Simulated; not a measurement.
# GeCu2Zn4Hg, PBE: a self-consistent calculation at fixed positions

Program: an electronic-structure code (development build), plane waves with its own PAW datasets. The cell is a known structure type with other elements put in, then strained and with its atoms displaced. It was generated, and needn't be a real material.

## Input

Lengths are in Å, energies in eV and positions fractional. Keys for the starting density, mixing and convergence are left out.

```yaml
crystal:
  lattice:
    - [0.058435, 5.287381, 0.014104]
    - [5.281268, 0.058435, -0.021977]
    - [2.690982, 2.659347, -4.994269]
  atoms:
    - { symbol: Ge, position: [0.51266, 0.477521, 0.002318] }
    - { symbol: Cu, position: [0.263283, 0.739216, 0.476083] }
    - { symbol: Cu, position: [0.758454, 0.287659, 0.523756] }
    - { symbol: Zn, position: [0.458085, 0.407263, 0.743162] }
    - { symbol: Zn, position: [0.574945, 0.135322, 0.243749] }
    - { symbol: Zn, position: [0.875986, 0.817805, 0.73037] }
    - { symbol: Zn, position: [0.133793, 0.637319, 0.246659] }
    - { symbol: Hg, position: [0.03378, 0.00287, 0.997446] }
kpoints:
  mp_grid: { grid: [4, 4, 4], shift: [0.0, 0.0, 0.0] }
magnetization:
  spin_polarized: false
scf:
  occupations: { method: gaussian, width: 0.0174 }
  lower_state_search: "off"
hamiltonian:
  pseudopotentials: { kind: paw }
  xc: pbe
basis:
  ecutwfc: 420
```

## Result

- Free energy: -44623.5091 eV per cell, -5577.9386 eV per atom (its zero depends on the PAW datasets)
- Energy extrapolated to zero smearing: -44623.5088 eV per cell
- Valence electrons: 120
- k-points at the start of the run: 36
- Spin: not polarised

Electrons near each atom are the smooth valence density's integral over a sphere (radii in Å: Ge 1.40, Cu 1.40, Zn 1.40, Hg 1.40). The spheres may overlap, only waves up to 11 Å⁻¹ are summed, and the values aren't ionic charges.

| Atom | Electrons |
|---|---|
| Ge 1 | 14.19 |
| Cu 2 | 18.98 |
| Cu 3 | 18.96 |
| Zn 4 | 12.49 |
| Zn 5 | 11.98 |
| Zn 6 | 11.69 |
| Zn 7 | 12.25 |
| Hg 8 | 18.93 |

Long-wave Fourier components of the smooth valence density, as its integral over the cell times exp(-iG·r), in electrons:

| h k l | d, Å | Re | Im |
|---|---|---|---|
| 0 0 1 | 4.990 | -6.26 | 0.00 |
| 0 1 1 | 4.684 | 11.0 | -7.79 |
| 1 0 0 | 4.682 | -1.29 | -0.92 |
| 1 0 1 | 4.661 | -8.46 | -2.84 |
| 0 1 0 | 4.651 | -4.78 | 2.23 |
| 1 1 1 | 3.778 | -2.24 | 5.30 |
| 1 -1 0 | 3.695 | -6.79 | -15.7 |
| 1 1 2 | 3.015 | 49.8 | -36.2 |
| 1 1 0 | 3.009 | 52.1 | 24.0 |
| 1 -1 -1 | 2.984 | 45.1 | -35.6 |
| 1 -1 1 | 2.956 | 50.9 | 28.1 |
| 0 1 2 | 2.825 | -5.25 | -3.16 |
| 1 0 -1 | 2.823 | 12.2 | -2.62 |
| 1 0 2 | 2.809 | 15.5 | -3.09 |

This state isn't known to be the ground state.
